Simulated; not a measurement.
# B6K2H6, PBE: a self-consistent calculation at fixed positions

Program: an electronic-structure code (development build), plane waves with its own PAW datasets. The cell is strained, with displaced atoms. It was generated, and needn't be a real material.

## Input

Lengths are in Å, energies in eV and positions fractional. Keys for the starting density, mixing and convergence are left out.

```yaml
crystal:
  lattice:
    - [-0.070217, 4.503813, 4.566533]
    - [4.326633, 0.054335, 4.441981]
    - [4.457116, 4.509744, -0.076148]
  atoms:
    - { symbol: B, position: [0.863106, 0.135497, 0.137582] }
    - { symbol: B, position: [0.140884, 0.857281, 0.14021] }
    - { symbol: B, position: [0.136295, 0.874086, 0.856815] }
    - { symbol: B, position: [0.865315, 0.133878, 0.867007] }
    - { symbol: B, position: [0.143714, 0.13574, 0.859092] }
    - { symbol: B, position: [0.859792, 0.862609, 0.144567] }
    - { symbol: K, position: [0.249103, 0.251432, 0.249704] }
    - { symbol: K, position: [0.751103, 0.744762, 0.750491] }
    - { symbol: H, position: [0.743941, 0.256321, 0.252717] }
    - { symbol: H, position: [0.259387, 0.734317, 0.263869] }
    - { symbol: H, position: [0.258927, 0.74371, 0.743523] }
    - { symbol: H, position: [0.742909, 0.257598, 0.745562] }
    - { symbol: H, position: [0.25658, 0.252836, 0.747005] }
    - { symbol: H, position: [0.74249, 0.743963, 0.257577] }
kpoints:
  mp_grid: { grid: [4, 4, 4], shift: [0.0, 0.0, 0.5] }
magnetization:
  spin_polarized: false
scf:
  occupations: { method: fermi_dirac }
  lower_state_search: "off"
hamiltonian:
  pseudopotentials: { kind: paw }
  xc: pbe
basis:
  ecutwfc: 420
```

## Result

- Free energy: -4108.6584 eV per cell, -293.4756 eV per atom (its zero depends on the PAW datasets)
- Energy extrapolated to zero smearing: -4108.6584 eV per cell
- Valence electrons: 42
- k-points at the start of the run: 32
- Spin: not polarised

Electrons near each atom are the smooth valence density's integral over a sphere (radii in Å: B 1.15, K 1.40, H 0.66). The spheres may overlap, only waves up to 11 Å⁻¹ are summed, and the values aren't ionic charges.

| Atom | Electrons |
|---|---|
| B 1 | 3.79 |
| B 2 | 3.64 |
| B 3 | 3.79 |
| B 4 | 3.77 |
| B 5 | 3.73 |
| B 6 | 3.68 |
| K 7 | 7.81 |
| K 8 | 7.81 |
| H 9 | 0.92 |
| H 10 | 0.87 |
| H 11 | 0.88 |
| H 12 | 0.87 |
| H 13 | 0.91 |
| H 14 | 0.89 |

Long-wave Fourier components of the smooth valence density, as its integral over the cell times exp(-iG·r), in electrons:

| h k l | d, Å | Re | Im |
|---|---|---|---|
| 0 0 1 | 5.257 | 9.01 | -0.05 |
| 1 0 0 | 5.246 | 9.09 | -0.09 |
| 1 1 1 | 5.139 | 9.36 | -0.13 |
| 0 1 0 | 5.056 | 8.74 | -0.01 |
| 1 1 0 | 4.539 | -3.48 | -0.24 |
| 1 0 1 | 4.479 | -3.40 | 0.08 |
| 0 1 1 | 4.423 | -3.36 | -0.18 |
| 1 0 -1 | 3.241 | 11.2 | 0.06 |
| 2 1 1 | 3.206 | 11.3 | 0.14 |
| 0 1 -1 | 3.170 | 11.1 | -0.21 |
| 1 1 2 | 3.169 | 11.2 | 0.05 |
| 1 -1 0 | 3.126 | 11.1 | -0.11 |
| 1 2 1 | 3.099 | 11.1 | 0.30 |
| 2 1 0 | 2.767 | 1.05 | 0.01 |

This state isn't known to be the ground state.
